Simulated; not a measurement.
# RuMn3N, r2SCAN: a self-consistent calculation at fixed positions

Program: an electronic-structure code (development build), plane waves with its own PAW datasets. The cell is a known structure type with other elements put in, at an estimated volume. It was generated, and needn't be a real material.

## Input

Lengths are in Å, energies in eV and positions fractional. Keys for the starting density, mixing and convergence are left out.

```yaml
crystal:
  lattice:
    - [3.909695, 0.0, 0.0]
    - [0.0, 3.909695, 0.0]
    - [0.0, 0.0, 3.909695]
  atoms:
    - { symbol: Ru, position: [0.0, 0.0, 0.0] }
    - { symbol: Mn, position: [0.0, 0.5, 0.5] }
    - { symbol: Mn, position: [0.5, 0.0, 0.5] }
    - { symbol: Mn, position: [0.5, 0.5, 0.0] }
    - { symbol: "N", position: [0.5, 0.5, 0.5] }
kpoints:
  mp_grid: { grid: [5, 5, 5], shift: [0.5, 0.5, 0.5] }
magnetization:
  spin_polarized: false
scf:
  occupations: { method: fermi_dirac }
  lower_state_search: "off"
hamiltonian:
  pseudopotentials: { kind: paw }
  xc: r2scan
basis:
  ecutwfc: 500
```

## Result

- Free energy: -17985.5664 eV per cell, -3597.1133 eV per atom (its zero depends on the PAW datasets)
- Energy extrapolated to zero smearing: -17985.4345 eV per cell
- Valence electrons: 66
- k-points at the start of the run: 10
- Spin: not polarised

Electrons near each atom are the smooth valence density's integral over a sphere (radii in Å: Ru 1.40, Mn 1.40, N 1.02). The spheres may overlap, only waves up to 11 Å⁻¹ are summed, and the values aren't ionic charges.

| Atom | Electrons |
|---|---|
| Ru 1 | 15.00 |
| Mn 2 | 14.97 |
| Mn 3 | 14.97 |
| Mn 4 | 14.97 |
| N 5 | 5.16 |

Long-wave Fourier components of the smooth valence density, as its integral over the cell times exp(-iG·r), in electrons:

| h k l | d, Å | Re | Im |
|---|---|---|---|
| 0 0 1 | 3.910 | -4.02 | 0.00 |
| 0 1 0 | 3.910 | -4.02 | 0.00 |
| 1 0 0 | 3.910 | -4.02 | 0.00 |
| 0 1 1 | 2.765 | 2.09 | 0.00 |
| 0 1 -1 | 2.765 | 2.09 | 0.00 |
| 1 0 1 | 2.765 | 2.09 | 0.00 |
| 1 0 -1 | 2.765 | 2.09 | 0.00 |
| 1 1 0 | 2.765 | 2.09 | 0.00 |
| 1 -1 0 | 2.765 | 2.09 | 0.00 |
| 1 1 1 | 2.257 | 29.5 | 0.00 |
| 1 1 -1 | 2.257 | 29.5 | 0.00 |
| 1 -1 1 | 2.257 | 29.5 | 0.00 |
| 1 -1 -1 | 2.257 | 29.5 | 0.00 |
| 0 0 2 | 1.955 | 29.3 | 0.00 |

This state isn't known to be the ground state.
